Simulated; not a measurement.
# Mn2Ca2Ge2Li2S2Rb2, PBE: a self-consistent calculation at fixed positions

Program: an electronic-structure code (development build), plane waves with its own PAW datasets. The cell is a stack of two films. It was generated, and needn't be a real material.

## Input

Lengths are in Å, energies in eV and positions fractional. Keys for the starting density, mixing and convergence are left out.

```yaml
crystal:
  lattice:
    - [4.38814, -0.006387, -0.005466]
    - [-0.01072, 7.386596, -0.005925]
    - [-0.012114, -0.007823, 9.748241]
  atoms:
    - { symbol: Mn, position: [0.66219, 0.412635, 0.110483] }
    - { symbol: Mn, position: [0.195119, 0.43919, 0.313774] }
    - { symbol: Ca, position: [0.166759, 0.768717, 0.096217] }
    - { symbol: Ca, position: [0.656606, 0.069257, 0.312611] }
    - { symbol: Ge, position: [0.164349, 0.191851, 0.106059] }
    - { symbol: Ge, position: [0.648476, 0.63577, 0.313933] }
    - { symbol: Li, position: [0.766128, 0.399233, 0.844524] }
    - { symbol: Li, position: [0.264854, 0.369512, 0.628663] }
    - { symbol: S, position: [0.289788, 0.569512, 0.839689] }
    - { symbol: S, position: [0.740473, 0.208172, 0.617134] }
    - { symbol: Rb, position: [0.279753, 0.026307, 0.843601] }
    - { symbol: Rb, position: [0.777311, 0.727357, 0.60816] }
kpoints:
  mp_grid: { grid: [4, 3, 2], shift: [0.0, 0.0, 0.0] }
magnetization:
  spin_polarized: false
scf:
  occupations: { method: fermi_dirac }
  lower_state_search: "off"
hamiltonian:
  pseudopotentials: { kind: paw }
  xc: pbe
basis:
  ecutwfc: 420
```

## Result

- Free energy: -28771.4918 eV per cell, -2397.6243 eV per atom (its zero depends on the PAW datasets)
- Energy extrapolated to zero smearing: -28771.2341 eV per cell
- Valence electrons: 114
- k-points at the start of the run: 14
- Spin: not polarised

Electrons near each atom are the smooth valence density's integral over a sphere (radii in Å: Mn 1.40, Ca 1.40, Ge 1.40, Li 1.40, S 1.32, Rb 1.40). The spheres may overlap, only waves up to 11 Å⁻¹ are summed, and the values aren't ionic charges.

| Atom | Electrons |
|---|---|
| Mn 1 | 14.11 |
| Mn 2 | 14.12 |
| Ca 3 | 8.42 |
| Ca 4 | 8.39 |
| Ge 5 | 12.87 |
| Ge 6 | 12.93 |
| Li 7 | 2.70 |
| Li 8 | 2.70 |
| S 9 | 5.27 |
| S 10 | 5.25 |
| Rb 11 | 7.52 |
| Rb 12 | 7.49 |

Long-wave Fourier components of the smooth valence density, as its integral over the cell times exp(-iG·r), in electrons:

| h k l | d, Å | Re | Im |
|---|---|---|---|
| 0 0 1 | 9.748 | 11.5 | -32.2 |
| 0 1 0 | 7.387 | -21.0 | -10.1 |
| 0 1 -1 | 5.892 | 7.62 | -24.9 |
| 0 1 1 | 5.883 | -3.56 | 6.28 |
| 0 0 2 | 4.874 | -18.6 | -9.28 |
| 1 0 0 | 4.388 | -5.11 | -1.83 |
| 0 1 -2 | 4.071 | 18.4 | 1.14 |
| 0 1 2 | 4.065 | -2.41 | -3.18 |
| 1 0 -1 | 4.005 | 1.78 | -18.8 |
| 1 0 1 | 3.998 | 5.36 | -12.4 |
| 1 -1 0 | 3.777 | 12.0 | -2.35 |
| 1 1 0 | 3.768 | -2.83 | -7.68 |
| 0 2 0 | 3.693 | 1.43 | -7.10 |
| 1 -1 -1 | 3.524 | -8.26 | -9.03 |

This state isn't known to be the ground state.
